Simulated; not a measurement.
# WCu2S4, r2SCAN +U: a self-consistent calculation at fixed positions

Program: an electronic-structure code (development build), plane waves with its own PAW datasets. The cell matches entry 7117863 of the Crystallography Open Database, at 1.036 times its volume per atom.

## Input

Lengths are in Å, energies in eV and positions fractional. Keys for the starting density, mixing and convergence are left out.

```yaml
crystal:
  lattice:
    - [-2.75442575, 2.75442575, 5.09405955]
    - [2.75442575, -2.75442575, 5.09405955]
    - [2.75442575, 2.75442575, -5.09405955]
  atoms:
    - { symbol: W, position: [0.0, 0.0, 0.0] }
    - { symbol: Cu, position: [0.0, 0.5, 0.5] }
    - { symbol: Cu, position: [0.5, 0.0, 0.5] }
    - { symbol: S, position: [0.357, 0.357, 0.4762] }
    - { symbol: S, position: [0.643, 0.1192, 0.0] }
    - { symbol: S, position: [0.8808, 0.8808, 0.5238] }
    - { symbol: S, position: [0.1192, 0.643, 0.0] }
kpoints:
  mp_grid: { grid: [4, 4, 5], shift: [0.0, 0.0, 0.0] }
magnetization:
  spin_polarized: false
scf:
  occupations: { method: tetrahedron }
hamiltonian:
  pseudopotentials: { kind: paw }
  xc: r2scan
  hubbard:
    projectors: all-electron-ortho-atomic
    sites: [{ species: Cu, l: d, u: 5.78, j: 0.74 }]
basis:
  ecutwfc: 500
```

## Result

- Free energy: -27285.5514 eV per cell, -3897.9359 eV per atom (its zero depends on the PAW datasets)
- Valence electrons: 76
- k-points at the start of the run: 27
- Spin: not polarised

Electrons near each atom are the smooth valence density's integral over a sphere (radii in Å: W 1.40, Cu 1.40, S 1.32). The spheres may overlap, only waves up to 11 Å⁻¹ are summed, and the values aren't ionic charges.

| Atom | Electrons |
|---|---|
| W 1 | 12.86 |
| Cu 2 | 18.95 |
| Cu 3 | 18.95 |
| S 4 | 5.51 |
| S 5 | 5.51 |
| S 6 | 5.51 |
| S 7 | 5.51 |

Eigenvalues of the Hubbard occupation matrices (for one spin):

- Cu 2 3d: 0.96 0.97 0.99 0.99 0.99
- Cu 3 3d: 0.96 0.97 0.99 0.99 0.99

Long-wave Fourier components of the smooth valence density, as its integral over the cell times exp(-iG·r), in electrons:

| h k l | d, Å | Re | Im |
|---|---|---|---|
| 1 1 -1 | 5.094 | 46.4 | 0.00 |
| 0 1 0 | 4.846 | 11.5 | 0.00 |
| 0 1 -1 | 4.846 | 11.5 | 0.00 |
| 1 0 0 | 4.846 | 11.5 | 0.00 |
| 1 0 -1 | 4.846 | 11.5 | 0.00 |
| 0 0 1 | 3.895 | -22.8 | 0.00 |
| 1 -1 0 | 3.895 | -22.8 | 0.00 |
| 0 2 -1 | 3.094 | -22.1 | -10.9 |
| 1 1 0 | 3.094 | -22.1 | 10.9 |
| 1 1 -2 | 3.094 | -22.1 | 10.9 |
| 2 0 -1 | 3.094 | -22.1 | -10.9 |
| 1 2 -2 | 2.891 | 6.44 | 0.00 |
| 1 2 -1 | 2.891 | 6.44 | 0.00 |
| 2 1 -2 | 2.891 | 6.44 | 0.00 |

This state isn't known to be the ground state.
